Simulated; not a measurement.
# MnSeCu2S2Ni2Os2, r2SCAN +U: a self-consistent calculation at fixed positions

Program: an electronic-structure code (development build), plane waves with its own PAW datasets. The cell is a stack of two films. It was generated, and needn't be a real material.

## Input

Lengths are in Å, energies in eV and positions fractional. Keys for the starting density, mixing and convergence are left out.

```yaml
crystal:
  lattice:
    - [4.071134, 0.00508, 0.004408]
    - [-0.00508, -4.084664, 0.002043]
    - [0.013391, -0.006207, 12.373913]
  atoms:
    - { symbol: Mn, position: [0.016009, 0.144249, 0.185254], spin: 4.5 }
    - { symbol: Se, position: [0.519122, 0.166251, 0.063653] }
    - { symbol: Cu, position: [0.785494, 0.331689, 0.321113], spin: 1.0 }
    - { symbol: Cu, position: [0.280101, 0.835094, 0.320068], spin: 1.0 }
    - { symbol: S, position: [0.79126, 0.829956, 0.907769] }
    - { symbol: S, position: [0.279487, 0.326054, 0.426312] }
    - { symbol: Ni, position: [0.285269, 0.829717, 0.668352], spin: 2.0 }
    - { symbol: Ni, position: [0.800974, 0.324738, 0.671428], spin: 2.0 }
    - { symbol: Os, position: [0.78964, 0.826898, 0.61744], spin: 2.0 }
    - { symbol: Os, position: [0.287731, 0.327717, 0.716941], spin: 2.0 }
kpoints:
  mp_grid: { grid: [5, 5, 2], shift: [0.5, 0.0, 0.5] }
magnetization:
  spin_polarized: true
scf:
  occupations: { method: fermi_dirac }
hamiltonian:
  pseudopotentials: { kind: paw }
  xc: r2scan
  hubbard:
    projectors: all-electron-ortho-atomic
    sites:
      - { species: Cu, l: d, u_eff: 1.22 }
      - { species: Mn, l: d, u_eff: 6.58 }
      - { species: Os, l: d, u_eff: 1.33 }
basis:
  ecutwfc: 500
```

## Result

- Free energy: -58923.9816 eV per cell, -5892.3982 eV per atom (its zero depends on the PAW datasets)
- Energy extrapolated to zero smearing: -58923.8812 eV per cell
- Valence electrons: 149
- k-points at the start of the run: 25
- Spin: collinear
- Total spin moment of the cell: about 8.0 μB

Electrons near each atom are the smooth valence density's integral over a sphere (radii in Å: Mn 1.40, Se 1.40, Cu 1.40, S 1.32, Ni 1.38, Os 1.40). The spheres may overlap, only waves up to 11 Å⁻¹ are summed, and the values aren't ionic charges. The spin moments are the program's own, from other spheres that don't overlap.

| Atom | Electrons | Spin moment, μB |
|---|---|---|
| Mn 1 | 14.23 | 4.08 |
| Se 2 | 14.88 | -0.11 |
| Cu 3 | 18.64 | 0.10 |
| Cu 4 | 18.39 | 0.05 |
| S 5 | 4.88 | -0.02 |
| S 6 | 5.24 | 0.05 |
| Ni 7 | 19.34 | 0.21 |
| Ni 8 | 19.35 | 0.24 |
| Os 9 | 15.42 | 0.89 |
| Os 10 | 15.49 | 0.81 |

Long-wave Fourier components of the smooth valence density, as its integral over the cell times exp(-iG·r), in electrons:

| h k l | d, Å | Re | Im |
|---|---|---|---|
| 0 0 1 | 12.374 | -27.8 | 3.88 |
| 0 0 2 | 6.187 | -45.6 | -31.7 |
| 0 0 3 | 4.125 | 68.3 | -1.88 |
| 0 1 0 | 4.085 | 14.5 | -20.8 |
| 1 0 0 | 4.071 | 1.57 | -0.32 |
| 0 1 1 | 3.880 | -4.27 | -22.1 |
| 0 1 -1 | 3.878 | 21.0 | -4.17 |
| 1 0 1 | 3.870 | -8.44 | -3.19 |
| 1 0 -1 | 3.865 | -7.23 | 6.63 |
| 0 1 2 | 3.410 | -4.65 | -4.12 |
| 0 1 -2 | 3.407 | 11.7 | 19.8 |
| 1 0 2 | 3.404 | -9.22 | 9.44 |
| 1 0 -2 | 3.397 | -19.4 | 12.2 |
| 0 0 4 | 3.094 | -24.4 | 5.30 |

This state isn't known to be the ground state.
